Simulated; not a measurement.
# Ir, PBEsol: a self-consistent calculation at fixed positions

Program: an electronic-structure code (development build), plane waves with its own PAW datasets. The cell is a known structure type with other elements put in, at an estimated volume. It was generated, and needn't be a real material.

## Input

Lengths are in Å, energies in eV and positions fractional. Keys for the starting density, mixing and convergence are left out.

```yaml
crystal:
  lattice:
    - [0.0, 1.967507, 1.967507]
    - [1.967507, 0.0, 1.967507]
    - [1.967507, 1.967507, 0.0]
  atoms:
    - { symbol: Ir, position: [0.0, 0.0, 0.0] }
kpoints:
  mp_grid: { grid: [8, 8, 8], shift: [0.0, 0.0, 0.0] }
magnetization:
  spin_polarized: false
scf:
  occupations: { method: fermi_dirac }
  lower_state_search: "off"
hamiltonian:
  pseudopotentials: { kind: paw }
  xc: pbesol
basis:
  ecutwfc: 420
```

## Result

- Free energy: -11798.8938 eV per cell, -11798.8938 eV per atom (its zero depends on the PAW datasets)
- Energy extrapolated to zero smearing: -11798.8657 eV per cell
- Valence electrons: 17
- k-points at the start of the run: 29
- Spin: not polarised

Electrons near each atom are the smooth valence density's integral over a sphere (radii in Å: Ir 1.40). The spheres may overlap, only waves up to 11 Å⁻¹ are summed, and the values aren't ionic charges.

| Atom | Electrons |
|---|---|
| Ir 1 | 15.99 |

Long-wave Fourier components of the smooth valence density, as its integral over the cell times exp(-iG·r), in electrons:

| h k l | d, Å | Re | Im |
|---|---|---|---|
| 0 0 1 | 2.272 | 6.97 | 0.00 |
| 0 1 0 | 2.272 | 6.97 | 0.00 |
| 1 0 0 | 2.272 | 6.97 | 0.00 |
| 1 1 1 | 2.272 | 6.97 | 0.00 |
| 0 1 1 | 1.968 | 5.49 | 0.00 |
| 1 0 1 | 1.968 | 5.49 | 0.00 |
| 1 1 0 | 1.968 | 5.49 | 0.00 |
| 0 1 -1 | 1.391 | 2.28 | 0.00 |
| 1 0 -1 | 1.391 | 2.28 | 0.00 |
| 1 1 2 | 1.391 | 2.28 | 0.00 |
| 1 2 1 | 1.391 | 2.28 | 0.00 |
| 1 -1 0 | 1.391 | 2.28 | 0.00 |
| 2 1 1 | 1.391 | 2.28 | 0.00 |
| 0 1 2 | 1.187 | 1.17 | 0.00 |

This state isn't known to be the ground state.
